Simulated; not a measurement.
# Cs2Ga14, r2SCAN: a self-consistent calculation at fixed positions

Program: an electronic-structure code (development build), plane waves with its own PAW datasets. The cell is a known structure type with other elements put in, at an estimated volume, with no exact symmetry. It was generated, and needn't be a real material.

## Input

Lengths are in Å, energies in eV and positions fractional. Keys for the starting density, mixing and convergence are left out.

```yaml
crystal:
  lattice:
    - [6.78220484, -0.03035934, 0.01265908]
    - [-3.41739474, 5.91269127, 0.02235759]
    - [-3.38160736, 2.02878983, 9.81088342]
  atoms:
    - { symbol: Cs, position: [0.1712, 0.795997, 0.586746] }
    - { symbol: Cs, position: [0.813103, 0.19274, 0.423191] }
    - { symbol: Ga, position: [0.179473, 0.802127, 0.956939] }
    - { symbol: Ga, position: [0.175165, 0.389386, 0.934245] }
    - { symbol: Ga, position: [0.564509, 0.763599, 0.988642] }
    - { symbol: Ga, position: [0.866438, 0.221555, 0.042496] }
    - { symbol: Ga, position: [0.424542, 0.146934, 0.071025] }
    - { symbol: Ga, position: [0.809819, 0.570379, 0.051131] }
    - { symbol: Ga, position: [0.429501, 0.539482, 0.401964] }
    - { symbol: Ga, position: [0.528937, 0.434911, 0.655432] }
    - { symbol: Ga, position: [0.231552, 0.765159, 0.211933] }
    - { symbol: Ga, position: [0.236612, 0.240353, 0.223219] }
    - { symbol: Ga, position: [0.713884, 0.722048, 0.222241] }
    - { symbol: Ga, position: [0.794935, 0.223255, 0.767075] }
    - { symbol: Ga, position: [0.184722, 0.231548, 0.775143] }
    - { symbol: Ga, position: [0.767015, 0.753085, 0.766706] }
kpoints:
  mp_grid: { grid: [3, 3, 2], shift: [0.5, 0.0, 0.0] }
magnetization:
  spin_polarized: false
scf:
  occupations: { method: fermi_dirac }
  lower_state_search: "off"
hamiltonian:
  pseudopotentials: { kind: paw }
  xc: r2scan
basis:
  ecutwfc: 500
```

## Result

- Free energy: -64435.4172 eV per cell, -4027.2136 eV per atom (its zero depends on the PAW datasets)
- Energy extrapolated to zero smearing: -64435.3533 eV per cell
- Valence electrons: 200
- k-points at the start of the run: 10
- Spin: not polarised

Electrons near each atom are the smooth valence density's integral over a sphere (radii in Å: Cs 1.40, Ga 1.40). The spheres may overlap, only waves up to 11 Å⁻¹ are summed, and the values aren't ionic charges.

| Atom | Electrons |
|---|---|
| Cs 1 | 6.68 |
| Cs 2 | 6.68 |
| Ga 3 | 12.07 |
| Ga 4 | 12.32 |
| Ga 5 | 12.14 |
| Ga 6 | 12.07 |
| Ga 7 | 12.04 |
| Ga 8 | 12.14 |
| Ga 9 | 11.95 |
| Ga 10 | 12.11 |
| Ga 11 | 12.02 |
| Ga 12 | 11.84 |
| Ga 13 | 11.91 |
| Ga 14 | 11.98 |
| Ga 15 | 12.10 |
| Ga 16 | 11.88 |

Long-wave Fourier components of the smooth valence density, as its integral over the cell times exp(-iG·r), in electrons:

| h k l | d, Å | Re | Im |
|---|---|---|---|
| 0 0 1 | 9.807 | 51.8 | 0.60 |
| 1 -1 -1 | 5.789 | -7.39 | -5.22 |
| 0 1 0 | 5.771 | -20.1 | -2.19 |
| 1 0 0 | 5.753 | -6.32 | -4.43 |
| 0 1 1 | 5.492 | 22.4 | 0.47 |
| 1 -1 0 | 5.475 | 22.9 | 6.93 |
| 1 0 -1 | 5.426 | 24.9 | -10.6 |
| 0 0 2 | 4.904 | -4.43 | -10.1 |
| 1 -1 -2 | 4.607 | 2.46 | -0.97 |
| 1 0 1 | 4.600 | 0.10 | 8.73 |
| 0 1 -1 | 4.579 | -8.47 | 3.22 |
| 0 1 2 | 4.186 | -5.94 | 2.43 |
| 1 -1 1 | 4.164 | -16.3 | 3.39 |
| 1 0 -2 | 4.134 | -14.0 | -9.94 |

This state isn't known to be the ground state.
